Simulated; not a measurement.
# K4P4Ni2, a composed functional: a self-consistent calculation at fixed positions

Program: an electronic-structure code (development build), plane waves with its own PAW datasets. The cell is a known structure type with other elements put in, then strained and with its atoms displaced. It was generated, and needn't be a real material.

## Input

Lengths are in Å, energies in eV and positions fractional. Keys for the starting density, mixing and convergence are left out.

```yaml
crystal:
  lattice:
    - [6.394962, -0.051236, -0.006003]
    - [3.251253, -6.635377, -0.016848]
    - [0.00522, -0.011473, -5.497011]
  atoms:
    - { symbol: K, position: [0.409032, 0.183297, 0.768894] }
    - { symbol: K, position: [0.573798, 0.814729, 0.275341] }
    - { symbol: K, position: [0.776306, 0.426702, 0.711261] }
    - { symbol: K, position: [0.246167, 0.579481, 0.218249] }
    - { symbol: P, position: [0.270988, 0.791995, 0.724574] }
    - { symbol: P, position: [0.709195, 0.172703, 0.266333] }
    - { symbol: P, position: [0.09136, 0.209123, 0.2618] }
    - { symbol: P, position: [0.902257, 0.792618, 0.780379] }
    - { symbol: Ni, position: [0.994227, 0.012255, 0.971798] }
    - { symbol: Ni, position: [0.987595, 0.026917, 0.469112] }
kpoints:
  mp_grid: { grid: [3, 3, 4], shift: [0.0, 0.5, 0.0] }
magnetization:
  spin_polarized: false
scf:
  occupations: { method: gaussian, width: 0.0357 }
  lower_state_search: "off"
hamiltonian:
  pseudopotentials: { kind: paw }
  xc: { exchange: pbe, correlation: pbe }
basis:
  ecutwfc: 420
```

## Result

- Free energy: -20856.2674 eV per cell, -2085.6267 eV per atom (its zero depends on the PAW datasets)
- Energy extrapolated to zero smearing: -20856.2669 eV per cell
- Valence electrons: 92
- k-points at the start of the run: 19
- Spin: not polarised

Electrons near each atom are the smooth valence density's integral over a sphere (radii in Å: K 1.40, P 1.39, Ni 1.38). The spheres may overlap, only waves up to 11 Å⁻¹ are summed, and the values aren't ionic charges.

| Atom | Electrons |
|---|---|
| K 1 | 7.86 |
| K 2 | 7.87 |
| K 3 | 7.91 |
| K 4 | 7.90 |
| P 5 | 4.57 |
| P 6 | 4.87 |
| P 7 | 4.61 |
| P 8 | 4.47 |
| Ni 9 | 17.92 |
| Ni 10 | 18.31 |

Long-wave Fourier components of the smooth valence density, as its integral over the cell times exp(-iG·r), in electrons:

| h k l | d, Å | Re | Im |
|---|---|---|---|
| 0 1 0 | 6.609 | 31.2 | -3.56 |
| 1 1 0 | 5.793 | 30.7 | -2.33 |
| 1 0 0 | 5.720 | 26.6 | 1.13 |
| 0 0 1 | 5.497 | -1.09 | -0.42 |
| 0 1 1 | 4.235 | 5.94 | 0.84 |
| 0 1 -1 | 4.218 | -5.46 | 2.45 |
| 1 1 1 | 3.994 | 1.09 | 3.70 |
| 1 1 -1 | 3.981 | -1.86 | 6.29 |
| 1 0 -1 | 3.964 | 4.09 | -4.70 |
| 1 0 1 | 3.963 | -2.99 | -2.44 |
| 1 2 0 | 3.656 | 21.5 | -3.27 |
| 1 -1 0 | 3.601 | 22.5 | 5.98 |
| 0 2 0 | 3.304 | 19.5 | -7.94 |
| 2 1 0 | 3.197 | 42.3 | -1.52 |

This state isn't known to be the ground state.
